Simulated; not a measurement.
# La2Al8Au2, revPBE: a self-consistent calculation at fixed positions

Program: an electronic-structure code (development build), plane waves with its own PAW datasets. The cell is a known structure type with other elements put in, then strained and with its atoms displaced. It was generated, and needn't be a real material.

## Input

Lengths are in Å, energies in eV and positions fractional. Keys for the starting density, mixing and convergence are left out.

```yaml
crystal:
  lattice:
    - [8.234035, -0.038984, 0.002609]
    - [-0.020664, 4.152013, 0.005841]
    - [0.00238, 0.01005, 7.390063]
  atoms:
    - { symbol: La, position: [0.253808, 0.984738, 0.390845] }
    - { symbol: La, position: [0.745613, 0.992008, 0.60506] }
    - { symbol: Al, position: [0.006998, 0.010373, 0.011107] }
    - { symbol: Al, position: [0.500836, 0.01341, 0.998462] }
    - { symbol: Al, position: [0.234083, 0.516912, 0.02025] }
    - { symbol: Al, position: [0.746593, 0.504219, 0.972353] }
    - { symbol: Au, position: [0.253087, 0.989306, 0.815909] }
    - { symbol: Au, position: [0.763446, 0.006798, 0.188704] }
    - { symbol: Al, position: [0.061524, 0.485402, 0.707934] }
    - { symbol: Al, position: [0.437296, 0.505358, 0.703893] }
    - { symbol: Al, position: [0.5636, 0.499366, 0.289562] }
    - { symbol: Al, position: [0.942562, 0.499775, 0.297439] }
kpoints:
  mp_grid: { grid: [3, 4, 3], shift: [0.0, 0.0, 0.0] }
magnetization:
  spin_polarized: false
scf:
  occupations: { method: gaussian, width: 0.0165 }
  lower_state_search: "off"
hamiltonian:
  pseudopotentials: { kind: paw }
  xc: revpbe
basis:
  ecutwfc: 420
```

## Result

- Free energy: -43152.6239 eV per cell, -3596.0520 eV per atom (its zero depends on the PAW datasets)
- Energy extrapolated to zero smearing: -43152.6229 eV per cell
- Valence electrons: 84
- k-points at the start of the run: 19
- Spin: not polarised

Electrons near each atom are the smooth valence density's integral over a sphere (radii in Å: La 1.40, Al 1.40, Au 1.40). The spheres may overlap, only waves up to 11 Å⁻¹ are summed, and the values aren't ionic charges.

| Atom | Electrons |
|---|---|
| La 1 | 8.22 |
| La 2 | 8.22 |
| Al 3 | 2.28 |
| Al 4 | 2.15 |
| Al 5 | 2.20 |
| Al 6 | 2.10 |
| Au 7 | 18.23 |
| Au 8 | 18.21 |
| Al 9 | 1.97 |
| Al 10 | 1.98 |
| Al 11 | 1.96 |
| Al 12 | 2.00 |

Long-wave Fourier components of the smooth valence density, as its integral over the cell times exp(-iG·r), in electrons:

| h k l | d, Å | Re | Im |
|---|---|---|---|
| 1 0 0 | 8.234 | 0.89 | -0.19 |
| 0 0 1 | 7.390 | 5.99 | -0.42 |
| 1 0 1 | 5.502 | 23.0 | -2.38 |
| 1 0 -1 | 5.498 | -21.4 | 1.11 |
| 0 1 0 | 4.152 | 36.3 | 1.18 |
| 2 0 0 | 4.117 | -37.5 | 2.45 |
| 1 -1 0 | 3.722 | -1.30 | 0.14 |
| 0 0 2 | 3.695 | -16.1 | 0.56 |
| 1 1 0 | 3.693 | 2.33 | -0.22 |
| 0 1 1 | 3.624 | 2.16 | -0.84 |
| 0 1 -1 | 3.615 | 4.47 | -0.08 |
| 2 0 1 | 3.598 | -0.98 | 0.67 |
| 2 0 -1 | 3.595 | -4.72 | 0.76 |
| 1 0 2 | 3.372 | 25.9 | -1.29 |

This state isn't known to be the ground state.
